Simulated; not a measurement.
# HSnGaCa, r2SCAN: a self-consistent calculation at fixed positions

Program: an electronic-structure code (development build), plane waves with its own PAW datasets. The cell matches entry 4124019 of the Crystallography Open Database, at 0.989 times its volume per atom.

## Input

Lengths are in Å, energies in eV and positions fractional. Keys for the starting density, mixing and convergence are left out.

```yaml
crystal:
  lattice:
    - [2.184547, 3.783741, 0.0]
    - [-2.184547, 3.783741, 0.0]
    - [0.0, 0.0, 4.949653]
  atoms:
    - { symbol: H, position: [0.6667, 0.6666, 0.964] }
    - { symbol: Sn, position: [0.3333, 0.3334, 0.4465] }
    - { symbol: Ga, position: [0.6667, 0.6666, 0.6164] }
    - { symbol: Ca, position: [0.0, 0.0, 0.0] }
kpoints:
  mp_grid: { grid: [5, 5, 4], shift: [0.0, 0.0, 0.0] }
magnetization:
  spin_polarized: false
scf:
  occupations: { method: fermi_dirac }
  lower_state_search: "off"
hamiltonian:
  pseudopotentials: { kind: paw }
  xc: r2scan
basis:
  ecutwfc: 500
```

## Result

- Free energy: -11668.3475 eV per cell, -2917.0869 eV per atom (its zero depends on the PAW datasets)
- Energy extrapolated to zero smearing: -11668.3456 eV per cell
- Valence electrons: 38
- k-points at the start of the run: 33
- Spin: not polarised

Electrons near each atom are the smooth valence density's integral over a sphere (radii in Å: H 0.66, Sn 1.40, Ga 1.40, Ca 1.40). The spheres may overlap, only waves up to 11 Å⁻¹ are summed, and the values aren't ionic charges.

| Atom | Electrons |
|---|---|
| H 1 | 0.66 |
| Sn 2 | 12.43 |
| Ga 3 | 12.23 |
| Ca 4 | 8.35 |

Long-wave Fourier components of the smooth valence density, as its integral over the cell times exp(-iG·r), in electrons:

| h k l | d, Å | Re | Im |
|---|---|---|---|
| 0 0 1 | 4.950 | -10.4 | 3.94 |
| 0 1 0 | 3.784 | -3.87 | 1.03 |
| 1 0 0 | 3.784 | -3.86 | 1.03 |
| 1 1 0 | 3.784 | -3.86 | -1.03 |
| 0 1 1 | 3.006 | 4.69 | -0.34 |
| 0 1 -1 | 3.006 | 20.2 | 3.15 |
| 1 0 1 | 3.006 | 4.68 | -0.33 |
| 1 0 -1 | 3.006 | 20.2 | 3.15 |
| 1 1 1 | 3.006 | 20.2 | -3.15 |
| 1 1 -1 | 3.006 | 4.68 | 0.33 |
| 0 0 2 | 2.475 | 11.4 | -3.64 |
| 1 2 0 | 2.184 | 17.7 | 0.00 |
| 1 -1 0 | 2.184 | 17.7 | 0.00 |
| 2 1 0 | 2.184 | 17.7 | 0.00 |

This state isn't known to be the ground state.
